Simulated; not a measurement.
# Br2Mg, B3LYP: a self-consistent calculation at fixed positions

Program: an electronic-structure code (development build), plane waves with its own PAW datasets. The cell is a known structure type with other elements put in, at an estimated volume. It was generated, and needn't be a real material.

## Input

Lengths are in Å, energies in eV and positions fractional. Keys for the starting density, mixing and convergence are left out.

```yaml
crystal:
  lattice:
    - [3.799643, 0.0, 0.0]
    - [-1.899821, 3.290589, 0.0]
    - [0.0, 0.0, 6.185247]
  atoms:
    - { symbol: Br, position: [0.3333, 0.6667, 0.23] }
    - { symbol: Br, position: [0.6667, 0.3333, 0.77] }
    - { symbol: Mg, position: [0.0, 0.0, 0.0] }
kpoints:
  mp_grid: { grid: [3, 3, 2], shift: [0, 0, 0] }
magnetization:
  spin_polarized: false
scf:
  occupations: { method: fermi_dirac, width: 0.0424 }
hamiltonian:
  pseudopotentials: { kind: paw }
  xc: b3lyp
basis:
  ecutwfc: 420
```

## Result

The hybrid ran on the mesh above. Its free energy and density were then corrected to a 6×6×3 mesh, by adding the change that a BLYP run showed between the two meshes.

- Free energy: -7520.0961 eV per cell, -2506.6987 eV per atom (its zero depends on the PAW datasets)
- Valence electrons: 24
- k-points at the start of the run: 8
- Spin: not polarised

Electrons near each atom are the smooth valence density's integral over a sphere (radii in Å: Br 1.40, Mg 1.40). The spheres may overlap, only waves up to 11 Å⁻¹ are summed, and the values aren't ionic charges.

| Atom | Electrons |
|---|---|
| Br 1 | 6.21 |
| Br 2 | 6.21 |
| Mg 3 | 9.02 |

Long-wave Fourier components of the smooth valence density, as its integral over the cell times exp(-iG·r), in electrons:

| h k l | d, Å | Re | Im |
|---|---|---|---|
| 0 0 1 | 6.185 | 10.3 | 0.00 |
| 0 1 0 | 3.291 | 3.92 | 0.00 |
| 1 0 0 | 3.291 | 3.92 | 0.00 |
| 1 -1 0 | 3.291 | 3.92 | 0.00 |
| 0 0 2 | 3.093 | 1.31 | 0.00 |
| 0 1 1 | 2.905 | 11.3 | 0.00 |
| 0 1 -1 | 2.905 | 1.89 | 0.00 |
| 1 0 1 | 2.905 | 1.89 | 0.00 |
| 1 0 -1 | 2.905 | 11.3 | 0.00 |
| 1 -1 1 | 2.905 | 11.3 | 0.00 |
| 1 -1 -1 | 2.905 | 1.89 | 0.00 |
| 0 1 2 | 2.254 | 8.14 | 0.00 |
| 0 1 -2 | 2.254 | 6.77 | 0.00 |
| 1 0 2 | 2.254 | 6.77 | 0.00 |

This state isn't known to be the ground state.
